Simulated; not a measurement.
# F2Na5CuS, r2SCAN: a self-consistent calculation at fixed positions

Program: an electronic-structure code (development build), plane waves with its own PAW datasets. The cell is a known structure type with other elements put in, at an estimated volume. It was generated, and needn't be a real material.

## Input

Lengths are in Å, energies in eV and positions fractional. Keys for the starting density, mixing and convergence are left out.

```yaml
crystal:
  lattice:
    - [4.613315, 0.0, 0.0]
    - [0.0, 4.613315, 0.0]
    - [0.0, 0.0, 8.305894]
  atoms:
    - { symbol: F, position: [0.0, 0.0, 0.2198] }
    - { symbol: F, position: [0.0, 0.0, 0.7802] }
    - { symbol: Na, position: [0.5, 0.0, 0.2622] }
    - { symbol: Na, position: [0.0, 0.5, 0.2622] }
    - { symbol: Na, position: [0.5, 0.0, 0.7378] }
    - { symbol: Na, position: [0.0, 0.5, 0.7378] }
    - { symbol: Cu, position: [0.0, 0.0, 0.0] }
    - { symbol: Na, position: [0.0, 0.0, 0.5] }
    - { symbol: S, position: [0.5, 0.5, 0.5] }
kpoints:
  mp_grid: { grid: [4, 4, 2], shift: [0.5, 0.5, 0.0] }
magnetization:
  spin_polarized: false
scf:
  occupations: { method: cold, width: 0.1665 }
  lower_state_search: "off"
hamiltonian:
  pseudopotentials: { kind: paw }
  xc: r2scan
basis:
  ecutwfc: 500
```

## Result

- Free energy: -16604.8685 eV per cell, -1844.9854 eV per atom (its zero depends on the PAW datasets)
- Energy extrapolated to zero smearing: -16604.8675 eV per cell
- Valence electrons: 84
- k-points at the start of the run: 6
- Spin: not polarised

Electrons near each atom are the smooth valence density's integral over a sphere (radii in Å: F 0.96, Na 1.40, Cu 1.40, S 1.32). The spheres may overlap, only waves up to 11 Å⁻¹ are summed, and the values aren't ionic charges.

| Atom | Electrons |
|---|---|
| F 1 | 6.79 |
| F 2 | 6.79 |
| Na 3 | 8.30 |
| Na 4 | 8.30 |
| Na 5 | 8.30 |
| Na 6 | 8.30 |
| Cu 7 | 18.96 |
| Na 8 | 8.31 |
| S 9 | 5.25 |

Long-wave Fourier components of the smooth valence density, as its integral over the cell times exp(-iG·r), in electrons:

| h k l | d, Å | Re | Im |
|---|---|---|---|
| 0 0 1 | 8.306 | 4.43 | 0.00 |
| 0 1 0 | 4.613 | 32.5 | 0.00 |
| 1 0 0 | 4.613 | 32.5 | 0.00 |
| 0 0 2 | 4.153 | -12.8 | 0.00 |
| 0 1 1 | 4.033 | 15.1 | 0.00 |
| 0 1 -1 | 4.033 | 15.1 | 0.00 |
| 1 0 1 | 4.033 | 15.1 | 0.00 |
| 1 0 -1 | 4.033 | 15.1 | 0.00 |
| 1 1 0 | 3.262 | 9.00 | 0.00 |
| 1 -1 0 | 3.262 | 9.00 | 0.00 |
| 0 1 2 | 3.087 | 8.21 | 0.00 |
| 0 1 -2 | 3.087 | 8.21 | 0.00 |
| 1 0 2 | 3.087 | 8.21 | 0.00 |
| 1 0 -2 | 3.087 | 8.21 | 0.00 |

This state isn't known to be the ground state.
